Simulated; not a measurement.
# Ca4Si4Mg4, PBE: a self-consistent calculation at fixed positions

Program: an electronic-structure code (development build), plane waves with its own PAW datasets. The cell is a crystal's, with a point defect. It was generated, and needn't be a real material.

## Input

Lengths are in Å, energies in eV and positions fractional. Keys for the starting density, mixing and convergence are left out.

```yaml
crystal:
  lattice:
    - [7.51723, -0.019936, 0.040177]
    - [-0.011807, 4.384754, -0.0039]
    - [0.04469, -0.007326, 8.328019]
  atoms:
    - { symbol: Ca, position: [0.014576, 0.251803, 0.688607] }
    - { symbol: Ca, position: [0.486112, 0.75237, 0.184478] }
    - { symbol: Ca, position: [0.518963, 0.240475, 0.816635] }
    - { symbol: Si, position: [0.981608, 0.763568, 0.317034] }
    - { symbol: Si, position: [0.272412, 0.263105, 0.38775] }
    - { symbol: Ca, position: [0.221813, 0.749296, 0.884679] }
    - { symbol: Si, position: [0.774171, 0.24716, 0.121243] }
    - { symbol: Si, position: [0.723227, 0.758301, 0.619434] }
    - { symbol: Mg, position: [0.141331, 0.24717, 0.06468] }
    - { symbol: Mg, position: [0.350385, 0.757922, 0.569265] }
    - { symbol: Mg, position: [0.646306, 0.254167, 0.437428] }
    - { symbol: Mg, position: [0.858493, 0.752489, 0.933722] }
kpoints:
  mp_grid: { grid: [3, 4, 2], shift: [0.0, 0.0, 0.5] }
magnetization:
  spin_polarized: false
scf:
  occupations: { method: gaussian, width: 0.16 }
  lower_state_search: "off"
hamiltonian:
  pseudopotentials: { kind: paw }
  xc: pbe
basis:
  ecutwfc: 420
```

## Result

- Free energy: -17503.4015 eV per cell, -1458.6168 eV per atom (its zero depends on the PAW datasets)
- Energy extrapolated to zero smearing: -17503.3529 eV per cell
- Valence electrons: 96
- k-points at the start of the run: 12
- Spin: not polarised

Electrons near each atom are the smooth valence density's integral over a sphere (radii in Å: Ca 1.40, Si 1.40, Mg 1.40). The spheres may overlap, only waves up to 11 Å⁻¹ are summed, and the values aren't ionic charges.

| Atom | Electrons |
|---|---|
| Ca 1 | 8.50 |
| Ca 2 | 8.46 |
| Ca 3 | 8.50 |
| Si 4 | 2.71 |
| Si 5 | 3.08 |
| Ca 6 | 8.77 |
| Si 7 | 3.11 |
| Si 8 | 3.15 |
| Mg 9 | 9.07 |
| Mg 10 | 9.07 |
| Mg 11 | 8.97 |
| Mg 12 | 9.06 |

Long-wave Fourier components of the smooth valence density, as the integral over the cell of the density times exp(-iG·r), in electrons:

| h k l | d, Å | Re | Im |
|---|---|---|---|
| 0 0 1 | 8.328 | 6.66 | 9.46 |
| 1 0 0 | 7.517 | -3.88 | -5.73 |
| 1 0 1 | 5.610 | 14.3 | 1.89 |
| 1 0 -1 | 5.550 | 8.04 | -9.06 |
| 0 1 0 | 4.385 | 1.07 | -0.14 |
| 0 0 2 | 4.164 | 7.46 | 1.12 |
| 0 1 -1 | 3.882 | 1.06 | 5.04 |
| 0 1 1 | 3.877 | -0.46 | 5.93 |
| 1 -1 0 | 3.796 | -5.92 | 3.77 |
| 1 1 0 | 3.779 | 5.20 | -4.00 |
| 2 0 0 | 3.758 | 2.01 | -3.21 |
| 1 0 2 | 3.659 | -4.32 | -2.57 |
| 1 0 -2 | 3.626 | 11.4 | 1.69 |
| 1 -1 1 | 3.463 | 18.0 | -5.50 |

This state isn't known to be the ground state.
